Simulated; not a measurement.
# Rb2Cu3Se8Pr2Tm, PBE +U: a self-consistent calculation at fixed positions

Program: an electronic-structure code (development build), plane waves with its own PAW datasets. The cell is a crystal's, with a point defect. It was generated, and needn't be a real material.

## Input

Lengths are in Å, energies in eV and positions fractional. Keys for the starting density, mixing and convergence are left out.

```yaml
crystal:
  lattice:
    - [-7.931107, 0.011564, 0.029882]
    - [-0.022074, -0.089199, 6.000998]
    - [-0.025245, 9.985964, 2.85213]
  atoms:
    - { symbol: Rb, position: [0.751393, 0.456774, 0.632593] }
    - { symbol: Rb, position: [0.247187, 0.058321, 0.366685] }
    - { symbol: Cu, position: [0.998783, 0.52328, 0.999556], spin: 1.0 }
    - { symbol: Cu, position: [0.511376, 0.514769, 0.000689], spin: -1.0 }
    - { symbol: Se, position: [0.738731, 0.036984, 0.429099] }
    - { symbol: Se, position: [0.249503, 0.469299, 0.575002] }
    - { symbol: Pr, position: [0.752902, 0.391113, 0.222802], spin: -2.0 }
    - { symbol: Pr, position: [0.250499, 0.604605, 0.781257], spin: 2.0 }
    - { symbol: Se, position: [0.999643, 0.856879, 0.776392] }
    - { symbol: Se, position: [0.002068, 0.634297, 0.219059] }
    - { symbol: Se, position: [0.507127, 0.860539, 0.786226] }
    - { symbol: Se, position: [0.496344, 0.621245, 0.224814] }
    - { symbol: Cu, position: [0.744919, 0.887087, 0.223203], spin: 1.0 }
    - { symbol: Tm, position: [0.248674, 0.097101, 0.79241], spin: 2.0 }
    - { symbol: Se, position: [0.747208, 0.250544, 0.009915] }
    - { symbol: Se, position: [0.25748, 0.254622, 0.993536] }
kpoints:
  mp_grid: { grid: [3, 3, 2], shift: [0.5, 0.5, 0.0] }
magnetization:
  spin_polarized: true
scf:
  occupations: { method: fermi_dirac }
hamiltonian:
  pseudopotentials: { kind: paw }
  xc: pbe
  hubbard:
    sites:
      - { species: Cu, l: d, u_eff: 4.97 }
      - { species: Pr, l: f, u_eff: 7.46 }
      - { species: Tm, l: f, u_eff: 7.11 }
    projectors: all-electron-ortho-atomic
basis:
  ecutwfc: 420
```

## Result

- Free energy: -96947.1878 eV per cell, -6059.1992 eV per atom (its zero depends on the PAW datasets)
- Energy extrapolated to zero smearing: -96947.0311 eV per cell
- Valence electrons: 252
- k-points at the start of the run: 10
- Spin: collinear

Electrons near each atom are the smooth valence density's integral over a sphere (radii in Å: Rb 1.40, Cu 1.40, Se 1.40, Pr 1.40, Tm 1.40). The spheres may overlap, only waves up to 11 Å⁻¹ are summed, and the values aren't ionic charges. The spin moments are the program's own, from other spheres that don't overlap.

| Atom | Electrons | Spin moment, μB |
|---|---|---|
| Rb 1 | 7.44 | 0.00 |
| Rb 2 | 7.43 | 0.00 |
| Cu 3 | 18.45 | 0.01 |
| Cu 4 | 18.52 | 0.02 |
| Se 5 | 15.01 | 0.18 |
| Se 6 | 15.21 | 0.00 |
| Pr 7 | 10.95 | -1.83 |
| Pr 8 | 10.98 | 1.88 |
| Se 9 | 15.32 | 0.00 |
| Se 10 | 15.14 | 0.11 |
| Se 11 | 15.26 | 0.00 |
| Se 12 | 15.13 | 0.11 |
| Cu 13 | 18.48 | 0.06 |
| Tm 14 | 21.14 | 1.99 |
| Se 15 | 15.13 | 0.04 |
| Se 16 | 15.27 | 0.00 |

Long-wave Fourier components of the smooth valence density, as its integral over the cell times exp(-iG·r), in electrons:

| h k l | d, Å | Re | Im |
|---|---|---|---|
| 0 0 1 | 10.027 | 53.7 | 2.68 |
| 1 0 0 | 7.931 | -1.97 | -1.54 |
| 1 0 1 | 6.230 | 59.6 | -0.04 |
| 1 0 -1 | 6.211 | -60.6 | -2.66 |
| 0 1 0 | 5.795 | -23.3 | 7.71 |
| 0 1 1 | 5.701 | -23.5 | 8.75 |
| 0 0 2 | 5.014 | -24.3 | 4.56 |
| 1 1 0 | 4.693 | -11.8 | 14.2 |
| 1 -1 0 | 4.665 | 10.4 | 9.48 |
| 1 1 1 | 4.647 | 10.8 | -18.9 |
| 1 -1 -1 | 4.612 | -10.4 | -21.4 |
| 0 1 -1 | 4.532 | -37.9 | -25.5 |
| 0 1 2 | 4.400 | -39.5 | -15.1 |
| 1 0 2 | 4.244 | 12.3 | -0.81 |

This state isn't known to be the ground state. An open f shell has many self-consistent states, and a run often ends in a higher one.
